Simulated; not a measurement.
# Ag4Zr12, PBE: a self-consistent calculation at fixed positions

Program: an electronic-structure code (development build), plane waves with its own PAW datasets. The cell is a slab in vacuum. It was generated, and needn't be a real material.

## Input

Lengths are in Å, energies in eV and positions fractional. Keys for the starting density, mixing and convergence are left out.

```yaml
crystal:
  lattice:
    - [4.158278, 0.0, 0.0]
    - [-0.074106, 6.637357, 0.0]
    - [0.0, 0.0, 22.857238]
  atoms:
    - { symbol: Ag, position: [0.961735, 0.833545, 0.041034] }
    - { symbol: Ag, position: [0.027554, 0.383464, 0.164673] }
    - { symbol: Ag, position: [0.105415, 0.853424, 0.31994] }
    - { symbol: Ag, position: [0.116399, 0.356659, 0.46031] }
    - { symbol: Zr, position: [0.017374, 0.287592, 0.026847] }
    - { symbol: Zr, position: [0.095252, 0.877717, 0.180766] }
    - { symbol: Zr, position: [0.040338, 0.438022, 0.319072] }
    - { symbol: Zr, position: [0.07533, 0.896156, 0.471955] }
    - { symbol: Zr, position: [0.488832, 0.657793, 0.106021] }
    - { symbol: Zr, position: [0.535028, 0.153988, 0.247322] }
    - { symbol: Zr, position: [0.499213, 0.580832, 0.402395] }
    - { symbol: Zr, position: [0.624631, 0.124212, 0.52068] }
    - { symbol: Zr, position: [0.528054, 0.09316, 0.093234] }
    - { symbol: Zr, position: [0.548413, 0.668994, 0.246048] }
    - { symbol: Zr, position: [0.536745, 0.161675, 0.395038] }
    - { symbol: Zr, position: [0.649695, 0.630179, 0.525307] }
kpoints:
  mp_grid: { grid: [4, 3, 1], shift: [0.0, 0.0, 0.0] }
magnetization:
  spin_polarized: false
scf:
  occupations: { method: fermi_dirac }
  lower_state_search: "off"
hamiltonian:
  pseudopotentials: { kind: paw }
  xc: pbe
basis:
  ecutwfc: 420
```

## Result

- Free energy: -80558.4206 eV per cell, -5034.9013 eV per atom (its zero depends on the PAW datasets)
- Energy extrapolated to zero smearing: -80558.0112 eV per cell
- Valence electrons: 220
- k-points at the start of the run: 7
- Spin: not polarised

Electrons near each atom are the smooth valence density's integral over a sphere (radii in Å: Ag 1.40, Zr 1.40). The spheres may overlap, only waves up to 11 Å⁻¹ are summed, and the values aren't ionic charges.

| Atom | Electrons |
|---|---|
| Ag 1 | 18.14 |
| Ag 2 | 18.04 |
| Ag 3 | 18.15 |
| Ag 4 | 18.37 |
| Zr 5 | 9.91 |
| Zr 6 | 10.19 |
| Zr 7 | 10.10 |
| Zr 8 | 10.22 |
| Zr 9 | 10.04 |
| Zr 10 | 9.89 |
| Zr 11 | 10.22 |
| Zr 12 | 10.13 |
| Zr 13 | 10.13 |
| Zr 14 | 10.10 |
| Zr 15 | 10.10 |
| Zr 16 | 10.00 |

Long-wave Fourier components of the smooth valence density, as its integral over the cell times exp(-iG·r), in electrons:

| h k l | d, Å | Re | Im |
|---|---|---|---|
| 0 0 1 | 22.857 | -21.2 | -116 |
| 0 0 2 | 11.429 | 31.1 | -9.31 |
| 0 0 3 | 7.619 | -20.8 | -35.7 |
| 0 1 0 | 6.637 | -0.24 | 3.34 |
| 0 1 1 | 6.374 | 15.0 | 11.9 |
| 0 1 -1 | 6.374 | 4.65 | 6.78 |
| 0 1 2 | 5.740 | 7.12 | -12.3 |
| 0 1 -2 | 5.740 | 1.01 | -4.14 |
| 0 0 4 | 5.714 | 21.4 | -11.8 |
| 0 1 3 | 5.005 | 5.49 | 18.4 |
| 0 1 -3 | 5.005 | 19.3 | 14.9 |
| 0 0 5 | 4.571 | -17.4 | -15.5 |
| 0 1 4 | 4.330 | 35.6 | -18.4 |
| 0 1 -4 | 4.330 | -16.9 | 20.8 |

This state isn't known to be the ground state.
